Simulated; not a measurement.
# Si2Hf2S2, PBE: a self-consistent calculation at fixed positions

Program: an electronic-structure code (development build), plane waves with its own PAW datasets. The cell is a known structure type with other elements put in, then strained and with its atoms displaced. It was generated, and needn't be a real material.

## Input

Lengths are in Å, energies in eV and positions fractional. Keys for the starting density, mixing and convergence are left out.

```yaml
crystal:
  lattice:
    - [3.612714, 0.000281, 0.004221]
    - [0.000281, 3.609757, 0.000112]
    - [0.009284, 0.000247, 7.83145]
  atoms:
    - { symbol: Si, position: [0.977587, 0.020665, 0.007664] }
    - { symbol: Si, position: [0.501051, 0.515442, 0.004847] }
    - { symbol: Hf, position: [0.012808, 0.503656, 0.279337] }
    - { symbol: Hf, position: [0.499658, 0.992393, 0.722998] }
    - { symbol: S, position: [0.001095, 0.496911, 0.609499] }
    - { symbol: S, position: [0.508681, 0.990819, 0.391016] }
kpoints:
  mp_grid: { grid: [5, 5, 3], shift: [0.5, 0.5, 0.5] }
magnetization:
  spin_polarized: false
scf:
  occupations: { method: fermi_dirac }
  lower_state_search: "off"
hamiltonian:
  pseudopotentials: { kind: paw }
  xc: pbe
basis:
  ecutwfc: 420
```

## Result

- Free energy: -34524.9840 eV per cell, -5754.1640 eV per atom (its zero depends on the PAW datasets)
- Energy extrapolated to zero smearing: -34524.9512 eV per cell
- Valence electrons: 72
- k-points at the start of the run: 38
- Spin: not polarised

Electrons near each atom are the smooth valence density's integral over a sphere (radii in Å: Si 1.40, Hf 1.40, S 1.32). The spheres may overlap, only waves up to 11 Å⁻¹ are summed, and the values aren't ionic charges.

| Atom | Electrons |
|---|---|
| Si 1 | 3.55 |
| Si 2 | 3.56 |
| Hf 3 | 24.03 |
| Hf 4 | 23.97 |
| S 5 | 5.51 |
| S 6 | 5.51 |

Long-wave Fourier components of the smooth valence density, as the integral over the cell of the density times exp(-iG·r), in electrons:

| h k l | d, Å | Re | Im |
|---|---|---|---|
| 0 0 1 | 7.831 | -10.0 | -0.19 |
| 0 0 2 | 3.916 | -32.4 | 0.25 |
| 1 0 0 | 3.613 | -0.06 | -1.19 |
| 0 1 0 | 3.610 | -0.04 | 1.45 |
| 1 0 1 | 3.283 | -1.55 | -31.9 |
| 0 1 1 | 3.278 | -0.05 | 31.9 |
| 0 1 -1 | 3.278 | 0.56 | -32.6 |
| 1 0 -1 | 3.277 | 1.03 | 32.6 |
| 1 0 2 | 2.658 | 0.49 | 8.21 |
| 0 1 2 | 2.654 | -0.19 | -7.97 |
| 0 1 -2 | 2.654 | -0.06 | 5.83 |
| 1 0 -2 | 2.652 | -0.15 | -5.47 |
| 0 0 3 | 2.611 | 18.8 | -0.50 |
| 1 1 0 | 2.554 | -33.4 | 0.74 |

This state isn't known to be the ground state.
